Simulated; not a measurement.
# DyPd2In, PBE: a self-consistent calculation at fixed positions

Program: an electronic-structure code (development build), plane waves with its own PAW datasets. The cell is a crystal's, with a point defect. It was generated, and needn't be a real material.

## Input

Lengths are in Å, energies in eV and positions fractional. Keys for the starting density, mixing and convergence are left out.

```yaml
crystal:
  lattice:
    - [-0.001893, 3.430991, 3.425224]
    - [3.42502, 0.000267, 3.423064]
    - [3.42524, 3.429051, 4.7e-05]
  atoms:
    - { symbol: Dy, position: [0.236341, 0.233491, 0.280471] }
    - { symbol: Pd, position: [0.785579, 0.758881, 0.72993] }
    - { symbol: In, position: [0.9801, 0.994399, 0.028548] }
    - { symbol: Pd, position: [0.522798, 0.5198, 0.486782] }
kpoints:
  mp_grid: { grid: [5, 5, 5], shift: [0.5, 0.0, 0.5] }
magnetization:
  spin_polarized: false
scf:
  occupations: { method: fermi_dirac }
  lower_state_search: "off"
hamiltonian:
  pseudopotentials: { kind: paw }
  xc: pbe
basis:
  ecutwfc: 420
```

## Result

- Free energy: -30147.2051 eV per cell, -7536.8013 eV per atom (its zero depends on the PAW datasets)
- Energy extrapolated to zero smearing: -30146.7917 eV per cell
- Valence electrons: 69
- k-points at the start of the run: 63
- Spin: not polarised

Electrons near each atom are the smooth valence density's integral over a sphere (radii in Å: Dy 1.40, Pd 1.40, In 1.40). The spheres may overlap, only waves up to 11 Å⁻¹ are summed, and the values aren't ionic charges.

| Atom | Electrons |
|---|---|
| Dy 1 | 17.99 |
| Pd 2 | 17.19 |
| In 3 | 11.56 |
| Pd 4 | 17.23 |

Long-wave Fourier components of the smooth valence density, as the integral over the cell of the density times exp(-iG·r), in electrons:

| h k l | d, Å | Re | Im |
|---|---|---|---|
| 1 0 0 | 3.959 | -0.23 | 1.85 |
| 1 1 1 | 3.956 | -6.55 | 3.55 |
| 0 0 1 | 3.956 | -9.39 | -3.65 |
| 0 1 0 | 3.956 | -2.24 | 1.11 |
| 1 0 1 | 3.430 | -5.29 | 1.48 |
| 0 1 1 | 3.426 | -5.40 | -1.43 |
| 1 1 0 | 3.424 | -5.21 | -1.13 |
| 1 -1 0 | 2.425 | 35.5 | -1.41 |
| 2 1 1 | 2.424 | 34.5 | -5.04 |
| 1 1 2 | 2.423 | 35.3 | -4.46 |
| 1 0 -1 | 2.423 | 34.2 | -0.68 |
| 0 1 -1 | 2.422 | 34.7 | 0.69 |
| 1 2 1 | 2.421 | 35.0 | -3.69 |
| 2 0 1 | 2.068 | -4.93 | 3.60 |

This state isn't known to be the ground state. Spin polarisation was switched off, and a magnetic state may lie much lower.
